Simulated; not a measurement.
# Eu2Ge2Be2S8, PBE: a self-consistent calculation at fixed positions

Program: an electronic-structure code (development build), plane waves with its own PAW datasets. The cell is a known structure type with other elements put in, at an estimated volume. It was generated, and needn't be a real material.

## Input

Lengths are in Å, energies in eV and positions fractional. Keys for the starting density, mixing and convergence are left out.

```yaml
crystal:
  lattice:
    - [6.151709, 0.0, 0.0]
    - [0.0, 6.283059, 0.0]
    - [-2.485158, 0.0, 7.740352]
  atoms:
    - { symbol: Eu, position: [0.2698, 0.96425, 0.94753] }
    - { symbol: Eu, position: [0.7302, 0.46425, 0.05247] }
    - { symbol: Ge, position: [0.72077, 0.99863, 0.82084] }
    - { symbol: Ge, position: [0.27923, 0.49863, 0.17916] }
    - { symbol: Be, position: [0.2329, 0.9821, 0.4361] }
    - { symbol: Be, position: [0.7671, 0.4821, 0.5639] }
    - { symbol: S, position: [0.4741, 0.2375, 0.7753] }
    - { symbol: S, position: [0.5259, 0.7375, 0.2247] }
    - { symbol: S, position: [0.4843, 0.228, 0.2084] }
    - { symbol: S, position: [0.5157, 0.728, 0.7916] }
    - { symbol: S, position: [0.9208, 0.0008, 0.6589] }
    - { symbol: S, position: [0.0792, 0.5008, 0.3411] }
    - { symbol: S, position: [0.0729, 0.5567, 0.927] }
    - { symbol: S, position: [0.9271, 0.0567, 0.073] }
kpoints:
  mp_grid: { grid: [3, 3, 3], shift: [0.0, 0.0, 0.0] }
magnetization:
  spin_polarized: false
scf:
  occupations: { method: fermi_dirac, width: 0.1271 }
  lower_state_search: "off"
hamiltonian:
  pseudopotentials: { kind: paw }
  xc: pbe
basis:
  ecutwfc: 420
```

## Result

- Free energy: -33515.5125 eV per cell, -2393.9652 eV per atom (its zero depends on the PAW datasets)
- Energy extrapolated to zero smearing: -33514.3539 eV per cell
- Valence electrons: 114
- k-points at the start of the run: 10
- Spin: not polarised

Electrons near each atom are the smooth valence density's integral over a sphere (radii in Å: Eu 1.40, Ge 1.40, Be 1.31, S 1.32). The spheres may overlap, only waves up to 11 Å⁻¹ are summed, and the values aren't ionic charges.

| Atom | Electrons |
|---|---|
| Eu 1 | 14.91 |
| Eu 2 | 14.91 |
| Ge 3 | 14.15 |
| Ge 4 | 14.15 |
| Be 5 | 0.91 |
| Be 6 | 0.91 |
| S 7 | 5.53 |
| S 8 | 5.53 |
| S 9 | 5.55 |
| S 10 | 5.55 |
| S 11 | 5.48 |
| S 12 | 5.48 |
| S 13 | 5.55 |
| S 14 | 5.55 |

Long-wave Fourier components of the smooth valence density, as its integral over the cell times exp(-iG·r), in electrons:

| h k l | d, Å | Re | Im |
|---|---|---|---|
| 0 0 1 | 7.740 | 45.4 | 0.00 |
| 1 0 0 | 5.857 | -9.72 | 0.00 |
| 1 0 -1 | 5.559 | 8.75 | 0.00 |
| 0 1 1 | 4.878 | -3.09 | 32.1 |
| 0 1 -1 | 4.878 | 3.09 | -32.1 |
| 1 1 0 | 4.284 | 4.65 | 3.61 |
| 1 -1 0 | 4.284 | -4.65 | 3.61 |
| 1 1 -1 | 4.164 | 6.50 | -9.25 |
| 1 -1 -1 | 4.164 | -6.50 | -9.25 |
| 1 0 1 | 4.106 | -19.0 | 0.00 |
| 0 0 2 | 3.870 | -6.22 | 0.00 |
| 1 0 -2 | 3.809 | 10.5 | 0.00 |
| 1 1 1 | 3.437 | 4.18 | -11.0 |
| 1 -1 1 | 3.437 | -4.18 | -11.0 |

This state isn't known to be the ground state.
